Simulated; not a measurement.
# Rh3CaBTe, PBEsol: a self-consistent calculation at fixed positions

Program: an electronic-structure code (development build), plane waves with its own PAW datasets. The cell is a crystal's, with a point defect. It was generated, and needn't be a real material.

## Input

Lengths are in Å, energies in eV and positions fractional. Keys for the starting density, mixing and convergence are left out.

```yaml
crystal:
  lattice:
    - [6.240658, -0.015761, -0.024652]
    - [-3.133978, 5.41146, 0.018596]
    - [-0.012963, 0.003807, 3.282836]
  atoms:
    - { symbol: Rh, position: [0.50535, 0.024372, 0.022157] }
    - { symbol: Rh, position: [0.511955, 0.496098, 0.977755] }
    - { symbol: Rh, position: [0.99589, 0.508465, 0.00252] }
    - { symbol: Ca, position: [0.997248, 0.999986, 0.456478] }
    - { symbol: B, position: [0.334888, 0.673441, 0.52942] }
    - { symbol: Te, position: [0.66614, 0.33547, 0.445777] }
kpoints:
  mp_grid: { grid: [4, 4, 6], shift: [0.5, 0.5, 0.5] }
magnetization:
  spin_polarized: false
scf:
  occupations: { method: fermi_dirac }
  lower_state_search: "off"
hamiltonian:
  pseudopotentials: { kind: paw }
  xc: pbesol
basis:
  ecutwfc: 420
```

## Result

- Free energy: -27862.1032 eV per cell, -4643.6839 eV per atom (its zero depends on the PAW datasets)
- Energy extrapolated to zero smearing: -27862.0529 eV per cell
- Valence electrons: 80
- k-points at the start of the run: 48
- Spin: not polarised

Electrons near each atom are the smooth valence density's integral over a sphere (radii in Å: Rh 1.40, Ca 1.40, B 1.15, Te 1.40). The spheres may overlap, only waves up to 11 Å⁻¹ are summed, and the values aren't ionic charges.

| Atom | Electrons |
|---|---|
| Rh 1 | 16.59 |
| Rh 2 | 16.51 |
| Rh 3 | 16.45 |
| Ca 4 | 8.32 |
| B 5 | 2.29 |
| Te 6 | 15.19 |

Long-wave Fourier components of the smooth valence density, as its integral over the cell times exp(-iG·r), in electrons:

| h k l | d, Å | Re | Im |
|---|---|---|---|
| 1 -1 0 | 5.416 | -14.3 | -13.8 |
| 0 1 0 | 5.404 | -14.7 | -11.1 |
| 1 0 0 | 5.392 | -14.5 | 11.5 |
| 0 0 1 | 3.283 | 17.6 | -4.96 |
| 1 -2 0 | 3.127 | 5.89 | 0.31 |
| 2 -1 0 | 3.120 | 5.68 | 2.14 |
| 1 1 0 | 3.113 | 5.64 | 1.77 |
| 1 -1 -1 | 2.817 | -7.74 | 0.26 |
| 1 0 -1 | 2.811 | -13.0 | -4.70 |
| 0 1 1 | 2.808 | -13.4 | 2.16 |
| 0 1 -1 | 2.803 | -7.60 | 7.50 |
| 1 -1 1 | 2.797 | -13.3 | 6.05 |
| 1 0 1 | 2.797 | -7.49 | -5.06 |
| 2 -2 0 | 2.708 | 28.7 | 8.39 |

This state isn't known to be the ground state.
